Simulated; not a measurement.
# V2Cl6, a composed functional: a self-consistent calculation at fixed positions

Program: an electronic-structure code (development build), plane waves with its own PAW datasets. The cell is disordered. It was generated, and needn't be a real material.

## Input

Lengths are in Å, energies in eV and positions fractional. Keys for the starting density, mixing and convergence are left out.

```yaml
crystal:
  lattice:
    - [5.586851, 0.762869, 0.624727]
    - [0.53469, 6.116459, -0.976609]
    - [0.644586, 0.298833, 5.549838]
  atoms:
    - { symbol: V, position: [0.959, 0.007289, 0.343961] }
    - { symbol: V, position: [0.295115, 0.496663, 0.04377] }
    - { symbol: Cl, position: [0.228135, 0.873731, 0.737345] }
    - { symbol: Cl, position: [0.605026, 0.026395, 0.848724] }
    - { symbol: Cl, position: [0.512691, 0.847277, 0.268025] }
    - { symbol: Cl, position: [0.844556, 0.329184, 0.988614] }
    - { symbol: Cl, position: [0.607869, 0.505019, 0.515275] }
    - { symbol: Cl, position: [0.15177, 0.379215, 0.565882] }
kpoints:
  mp_grid: { grid: [4, 3, 4], shift: [0.0, 0.0, 0.5] }
magnetization:
  spin_polarized: false
scf:
  occupations: { method: fermi_dirac }
  lower_state_search: "off"
hamiltonian:
  pseudopotentials: { kind: paw }
  xc: { exchange: rpw86, correlation: pbe }
basis:
  ecutwfc: 420
```

## Result

- Free energy: -12435.0121 eV per cell, -1554.3765 eV per atom (its zero depends on the PAW datasets)
- Energy extrapolated to zero smearing: -12434.7131 eV per cell
- Valence electrons: 68
- k-points at the start of the run: 24
- Spin: not polarised

Electrons near each atom are the smooth valence density's integral over a sphere (radii in Å: V 1.40, Cl 1.28). The spheres may overlap, only waves up to 11 Å⁻¹ are summed, and the values aren't ionic charges.

| Atom | Electrons |
|---|---|
| V 1 | 11.28 |
| V 2 | 11.29 |
| Cl 3 | 6.08 |
| Cl 4 | 6.09 |
| Cl 5 | 6.10 |
| Cl 6 | 6.10 |
| Cl 7 | 6.09 |
| Cl 8 | 6.08 |

Long-wave Fourier components of the smooth valence density, as the integral over the cell of the density times exp(-iG·r), in electrons:

| h k l | d, Å | Re | Im |
|---|---|---|---|
| 0 1 0 | 6.026 | 0.29 | -1.74 |
| 0 0 1 | 5.387 | 1.35 | -3.97 |
| 1 0 0 | 5.376 | 0.16 | -5.63 |
| 1 1 0 | 4.562 | 11.2 | 1.73 |
| 1 0 1 | 4.408 | -2.40 | -7.57 |
| 0 1 -1 | 4.344 | -9.29 | 0.48 |
| 0 1 1 | 3.753 | -4.60 | -5.05 |
| 1 1 1 | 3.678 | -0.89 | 2.58 |
| 1 -1 0 | 3.622 | 2.55 | 15.7 |
| 1 -1 1 | 3.448 | -3.44 | -3.95 |
| 1 0 -1 | 3.397 | -7.93 | -0.14 |
| 1 1 -1 | 3.313 | -2.60 | 13.0 |
| 0 2 0 | 3.013 | 20.2 | 11.4 |
| 1 2 0 | 2.929 | 5.39 | -2.24 |

This state isn't known to be the ground state.
